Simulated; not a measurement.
# Sc2Ge4, r2SCAN: a self-consistent calculation at fixed positions

Program: an electronic-structure code (development build), plane waves with its own PAW datasets. The cell is a known structure type with other elements put in, then strained and with its atoms displaced. It was generated, and needn't be a real material.

## Input

Lengths are in Å, energies in eV and positions fractional. Keys for the starting density, mixing and convergence are left out.

```yaml
crystal:
  lattice:
    - [3.84938, 0.056826, 0.054233]
    - [1.812955, -7.693496, 0.098942]
    - [-0.053727, 0.036189, -3.872805]
  atoms:
    - { symbol: Sc, position: [0.068186, 0.80636, 0.775338] }
    - { symbol: Sc, position: [0.93201, 0.171627, 0.246866] }
    - { symbol: Ge, position: [0.718958, 0.494462, 0.729231] }
    - { symbol: Ge, position: [0.243549, 0.484729, 0.2489] }
    - { symbol: Ge, position: [0.369839, 0.103066, 0.676578] }
    - { symbol: Ge, position: [0.518348, 0.872893, 0.239886] }
kpoints:
  mp_grid: { grid: [5, 3, 5], shift: [0.0, 0.0, 0.0] }
magnetization:
  spin_polarized: false
scf:
  occupations: { method: fermi_dirac }
  lower_state_search: "off"
hamiltonian:
  pseudopotentials: { kind: paw }
  xc: r2scan
basis:
  ecutwfc: 500
```

## Result

- Free energy: -21494.9342 eV per cell, -3582.4890 eV per atom (its zero depends on the PAW datasets)
- Energy extrapolated to zero smearing: -21494.8946 eV per cell
- Valence electrons: 78
- k-points at the start of the run: 38
- Spin: not polarised

Electrons near each atom are the smooth valence density's integral over a sphere (radii in Å: Sc 1.40, Ge 1.40). The spheres may overlap, only waves up to 11 Å⁻¹ are summed, and the values aren't ionic charges.

| Atom | Electrons |
|---|---|
| Sc 1 | 9.57 |
| Sc 2 | 9.67 |
| Ge 3 | 12.85 |
| Ge 4 | 12.85 |
| Ge 5 | 13.23 |
| Ge 6 | 13.15 |

Long-wave Fourier components of the smooth valence density, as its integral over the cell times exp(-iG·r), in electrons:

| h k l | d, Å | Re | Im |
|---|---|---|---|
| 0 1 0 | 7.718 | 1.60 | 0.33 |
| 0 0 1 | 3.871 | -4.20 | -1.33 |
| 0 2 0 | 3.859 | 14.4 | 1.86 |
| 1 0 0 | 3.759 | -6.28 | -6.93 |
| 1 1 0 | 3.707 | -6.96 | -7.75 |
| 0 1 -1 | 3.487 | -1.33 | 5.02 |
| 0 1 1 | 3.434 | -1.67 | 3.60 |
| 1 -1 0 | 3.126 | -4.92 | -1.91 |
| 1 2 0 | 3.038 | -13.5 | -5.85 |
| 0 2 -1 | 2.760 | -12.7 | 3.63 |
| 1 0 -1 | 2.728 | 9.59 | 0.23 |
| 1 1 -1 | 2.721 | -1.91 | 0.39 |
| 0 2 1 | 2.707 | 6.61 | 6.38 |
| 1 0 1 | 2.666 | -2.93 | 2.72 |

This state isn't known to be the ground state.
